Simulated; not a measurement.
# MnCl2, PBEsol: a self-consistent calculation at fixed positions

Program: an electronic-structure code (development build), plane waves with its own PAW datasets. The cell is a known structure type with other elements put in, at an estimated volume. It was generated, and needn't be a real material.

## Input

Lengths are in Å, energies in eV and positions fractional. Keys for the starting density, mixing and convergence are left out.

```yaml
crystal:
  lattice:
    - [3.64786659, 0.0, 0.0]
    - [-1.8239333, 3.15914734, 0.0]
    - [0.0, 0.0, 6.01820552]
  atoms:
    - { symbol: Mn, position: [0.0, 0.0, 0.0], spin: 4.5, spin_axis: [1.0, 0.0, 0.0] }
    - { symbol: Cl, position: [0.33333, 0.66667, 0.25] }
    - { symbol: Cl, position: [0.66667, 0.33333, 0.75] }
kpoints:
  mp_grid: { grid: [6, 6, 3], shift: [0.0, 0.0, 0.0] }
magnetization:
  noncollinear: true
  spin_orbit: false
  spin_spiral: { q: [0.333333, 0.0, 0.0] }
scf:
  occupations: { method: fermi_dirac }
hamiltonian:
  pseudopotentials: { kind: paw }
  xc: pbesol
basis:
  ecutwfc: 420
```

## Result

- Free energy: -5993.2348 eV per cell, -1997.7449 eV per atom (its zero depends on the PAW datasets)
- Energy extrapolated to zero smearing: -5993.2347 eV per cell
- Valence electrons: 29
- k-points at the start of the run: 34
- Spin: spinor wavefunctions

Electrons near each atom are the smooth valence density's integral over a sphere (radii in Å: Mn 1.40, Cl 1.28). The spheres may overlap, only waves up to 11 Å⁻¹ are summed, and the values aren't ionic charges. The spin moments are the program's own, under a smooth weight round each atom that overlaps its neighbours', so an atom can show some of a neighbour's spin and they needn't add up to the total. Each is in the spiral's frame at its atom.

| Atom | Electrons | Spin moment (x, y, z), μB |
|---|---|---|
| Mn 1 | 13.82 | 4.17, 0.00, 0.00 |
| Cl 2 | 6.19 | 0.08, -0.01, 0.00 |
| Cl 3 | 6.19 | 0.08, 0.01, 0.00 |

Long-wave Fourier components of the smooth valence density, as the integral over the cell of the density times exp(-iG·r), in electrons:

| h k l | d, Å | Re | Im |
|---|---|---|---|
| 0 0 1 | 6.018 | 13.3 | 0.00 |
| 1 0 0 | 3.159 | 6.83 | 0.00 |
| 0 1 0 | 3.159 | 6.83 | 0.00 |
| 1 -1 0 | 3.159 | 6.83 | 0.00 |
| 0 0 2 | 3.009 | 3.32 | 0.00 |
| 0 1 1 | 2.797 | 15.3 | 0.00 |
| 0 1 -1 | 2.797 | 4.40 | 0.00 |
| 1 0 1 | 2.797 | 4.41 | 0.00 |
| 1 0 -1 | 2.797 | 15.3 | 0.00 |
| 1 -1 1 | 2.797 | 15.3 | 0.00 |
| 1 -1 -1 | 2.797 | 4.40 | 0.00 |
| 1 0 2 | 2.179 | 9.94 | 0.00 |
| 1 0 -2 | 2.179 | 10.1 | 0.00 |
| 0 1 2 | 2.179 | 10.1 | 0.00 |

This state isn't known to be the ground state.
